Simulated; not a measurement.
# In2I2Cl2, a composed functional: a self-consistent calculation at fixed positions

Program: an electronic-structure code (development build), plane waves with its own PAW datasets. The cell is a known structure type with other elements put in, at an estimated volume. It was generated, and needn't be a real material.

## Input

Lengths are in Å, energies in eV and positions fractional. Keys for the starting density, mixing and convergence are left out.

```yaml
crystal:
  lattice:
    - [4.44975, 0.0, 0.0]
    - [0.0, 4.44975, 0.0]
    - [0.0, 0.0, 9.240996]
  atoms:
    - { symbol: In, position: [0.25, 0.25, 0.16392] }
    - { symbol: In, position: [0.75, 0.75, 0.83608] }
    - { symbol: I, position: [0.25, 0.25, 0.66297] }
    - { symbol: I, position: [0.75, 0.75, 0.33703] }
    - { symbol: Cl, position: [0.75, 0.25, 0.0] }
    - { symbol: Cl, position: [0.25, 0.75, 0.0] }
kpoints:
  mp_grid: { grid: [3, 3, 1], shift: [0, 0, 0] }
magnetization:
  spin_polarized: false
scf:
  occupations: { method: fermi_dirac }
hamiltonian:
  pseudopotentials: { kind: paw }
  xc:
    exchange: pbe
    correlation: pbe
    exx: { coeff: 0.309, omega: 0.115 }
basis:
  ecutwfc: 420
```

## Result

The hybrid ran on the mesh above. Its free energy and density were then corrected to a 4×4×2 mesh, by adding the change that a PBE run showed between the two meshes.

- Free energy: -28405.7741 eV per cell, -4734.2957 eV per atom (its zero depends on the PAW datasets)
- Valence electrons: 74
- k-points at the start of the run: 3
- Spin: not polarised

Electrons near each atom are the smooth valence density's integral over a sphere (radii in Å: In 1.40, I 1.40, Cl 1.28). The spheres may overlap, only waves up to 11 Å⁻¹ are summed, and the values aren't ionic charges.

| Atom | Electrons |
|---|---|
| In 1 | 11.19 |
| In 2 | 11.19 |
| I 3 | 15.01 |
| I 4 | 15.01 |
| Cl 5 | 6.31 |
| Cl 6 | 6.31 |

Long-wave Fourier components of the smooth valence density, as its integral over the cell times exp(-iG·r), in electrons:

| h k l | d, Å | Re | Im |
|---|---|---|---|
| 0 0 1 | 9.241 | 8.67 | 0.00 |
| 0 0 2 | 4.620 | -11.2 | 0.00 |
| 0 1 1 | 4.009 | 5.56 | 0.00 |
| 0 1 -1 | 4.009 | -5.56 | 0.00 |
| 1 0 1 | 4.009 | 5.56 | 0.00 |
| 1 0 -1 | 4.009 | -5.56 | 0.00 |
| 0 1 2 | 3.205 | -32.8 | 0.00 |
| 0 1 -2 | 3.205 | 32.8 | 0.00 |
| 1 0 2 | 3.205 | -32.8 | 0.00 |
| 1 0 -2 | 3.205 | 32.8 | 0.00 |
| 1 1 0 | 3.146 | -29.1 | 0.00 |
| 1 -1 0 | 3.146 | 29.1 | 0.00 |
| 0 0 3 | 3.080 | 12.4 | 0.00 |
| 1 1 1 | 2.978 | 9.70 | 0.00 |

This state isn't known to be the ground state.
